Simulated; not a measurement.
# Au2Sr2Sb2, PBE: a self-consistent calculation at fixed positions

Program: an electronic-structure code (development build), plane waves with its own PAW datasets. The cell is strained, with displaced atoms. It was generated, and needn't be a real material.

## Input

Lengths are in Å, energies in eV and positions fractional. Keys for the starting density, mixing and convergence are left out.

```yaml
crystal:
  lattice:
    - [2.232904, 3.897519, 0.039337]
    - [-2.335004, 3.956466, 0.027127]
    - [0.022727, 0.071424, 8.308302]
  atoms:
    - { symbol: Au, position: [0.998734, 0.014451, 0.002933] }
    - { symbol: Au, position: [0.006807, 0.996396, 0.492629] }
    - { symbol: Sr, position: [0.332262, 0.326234, 0.247663] }
    - { symbol: Sr, position: [0.659118, 0.665633, 0.750569] }
    - { symbol: Sb, position: [0.354984, 0.322921, 0.745887] }
    - { symbol: Sb, position: [0.66031, 0.686247, 0.248699] }
kpoints:
  mp_grid: { grid: [5, 5, 2], shift: [0.0, 0.0, 0.5] }
magnetization:
  spin_polarized: false
scf:
  occupations: { method: fermi_dirac }
  lower_state_search: "off"
hamiltonian:
  pseudopotentials: { kind: paw }
  xc: pbe
basis:
  ecutwfc: 420
```

## Result

- Free energy: -46352.7675 eV per cell, -7725.4612 eV per atom (its zero depends on the PAW datasets)
- Energy extrapolated to zero smearing: -46352.7183 eV per cell
- Valence electrons: 88
- k-points at the start of the run: 25
- Spin: not polarised

Electrons near each atom are the smooth valence density's integral over a sphere (radii in Å: Au 1.40, Sr 1.40, Sb 1.40). The spheres may overlap, only waves up to 11 Å⁻¹ are summed, and the values aren't ionic charges.

| Atom | Electrons |
|---|---|
| Au 1 | 17.73 |
| Au 2 | 17.72 |
| Sr 3 | 8.47 |
| Sr 4 | 8.46 |
| Sb 5 | 13.35 |
| Sb 6 | 13.35 |

Long-wave Fourier components of the smooth valence density, as the integral over the cell of the density times exp(-iG·r), in electrons:

| h k l | d, Å | Re | Im |
|---|---|---|---|
| 0 0 1 | 8.307 | -0.07 | -1.15 |
| 0 0 2 | 4.154 | -5.94 | -0.08 |
| 0 1 0 | 3.993 | 13.7 | -0.88 |
| 1 1 0 | 3.926 | 11.5 | -0.95 |
| 1 0 0 | 3.904 | 9.82 | -0.08 |
| 0 1 1 | 3.604 | 8.68 | -2.94 |
| 0 1 -1 | 3.594 | -8.67 | 0.39 |
| 1 1 1 | 3.573 | -7.85 | -0.10 |
| 1 0 1 | 3.551 | 7.12 | -1.02 |
| 1 1 -1 | 3.526 | 7.80 | -2.07 |
| 1 0 -1 | 3.515 | -6.93 | 2.80 |
| 0 1 2 | 2.884 | 33.5 | 0.03 |
| 1 1 2 | 2.878 | 35.9 | -0.63 |
| 0 1 -2 | 2.873 | 34.3 | -1.79 |

This state isn't known to be the ground state.
